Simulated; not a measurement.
# S4Cu2Sc2, r2SCAN: a self-consistent calculation at fixed positions

Program: an electronic-structure code (development build), plane waves with its own PAW datasets. The cell matches entry 1527295 of the Crystallography Open Database, at 1.017 times its volume per atom.

## Input

Lengths are in Å, energies in eV and positions fractional. Keys for the starting density, mixing and convergence are left out.

```yaml
crystal:
  lattice:
    - [1.87741653, 3.25177815, 0.0]
    - [5.63224958, -3.25177815, 0.0]
    - [0.0, 0.0, 6.13317225]
  atoms:
    - { symbol: S, position: [0.0, 0.3333, 0.776] }
    - { symbol: S, position: [0.5, 0.8333, 0.776] }
    - { symbol: S, position: [0.0, 0.6667, 0.2542] }
    - { symbol: S, position: [0.5, 0.1667, 0.2542] }
    - { symbol: Cu, position: [0.0, 0.3333, 0.4126] }
    - { symbol: Cu, position: [0.5, 0.8333, 0.4126] }
    - { symbol: Sc, position: [0.0, 0.0, 0.0] }
    - { symbol: Sc, position: [0.5, 0.5, 0.0] }
kpoints:
  mp_grid: { grid: [5, 3, 3], shift: [0.5, 0.0, 0.0] }
magnetization:
  spin_polarized: true
scf:
  occupations: { method: fermi_dirac, width: 0.0842 }
hamiltonian:
  pseudopotentials: { kind: paw }
  xc: r2scan
basis:
  ecutwfc: 500
```

## Result

- Free energy: -21178.8388 eV per cell, -2647.3548 eV per atom (its zero depends on the PAW datasets)
- Energy extrapolated to zero smearing: -21178.8387 eV per cell
- Valence electrons: 84
- k-points at the start of the run: 15
- Spin: collinear, with every site's spin moment under 0.01 μB

Electrons near each atom are the smooth valence density's integral over a sphere (radii in Å: S 1.32, Cu 1.40, Sc 1.40). The spheres may overlap, only waves up to 11 Å⁻¹ are summed, and the values aren't ionic charges.

| Atom | Electrons |
|---|---|
| S 1 | 5.50 |
| S 2 | 5.50 |
| S 3 | 5.52 |
| S 4 | 5.52 |
| Cu 5 | 18.69 |
| Cu 6 | 18.69 |
| Sc 7 | 9.48 |
| Sc 8 | 9.48 |

Long-wave Fourier components of the smooth valence density, as its integral over the cell times exp(-iG·r), in electrons:

| h k l | d, Å | Re | Im |
|---|---|---|---|
| 0 0 1 | 6.133 | -10.3 | -18.4 |
| 0 2 0 | 3.252 | -7.86 | 26.1 |
| 1 1 0 | 3.252 | -7.83 | -26.1 |
| 1 -1 0 | 3.252 | -7.83 | 26.1 |
| 0 0 2 | 3.067 | 15.5 | 28.3 |
| 0 2 1 | 2.873 | 28.3 | -12.8 |
| 0 2 -1 | 2.873 | 19.3 | -27.8 |
| 1 1 1 | 2.873 | 19.3 | 27.8 |
| 1 1 -1 | 2.873 | 28.3 | 12.8 |
| 1 -1 1 | 2.873 | 28.3 | -12.8 |
| 1 -1 -1 | 2.873 | 19.3 | -27.8 |
| 0 2 2 | 2.231 | -13.7 | -1.62 |
| 0 2 -2 | 2.231 | 26.1 | 21.4 |
| 1 1 2 | 2.231 | 26.1 | -21.4 |

This state isn't known to be the ground state.
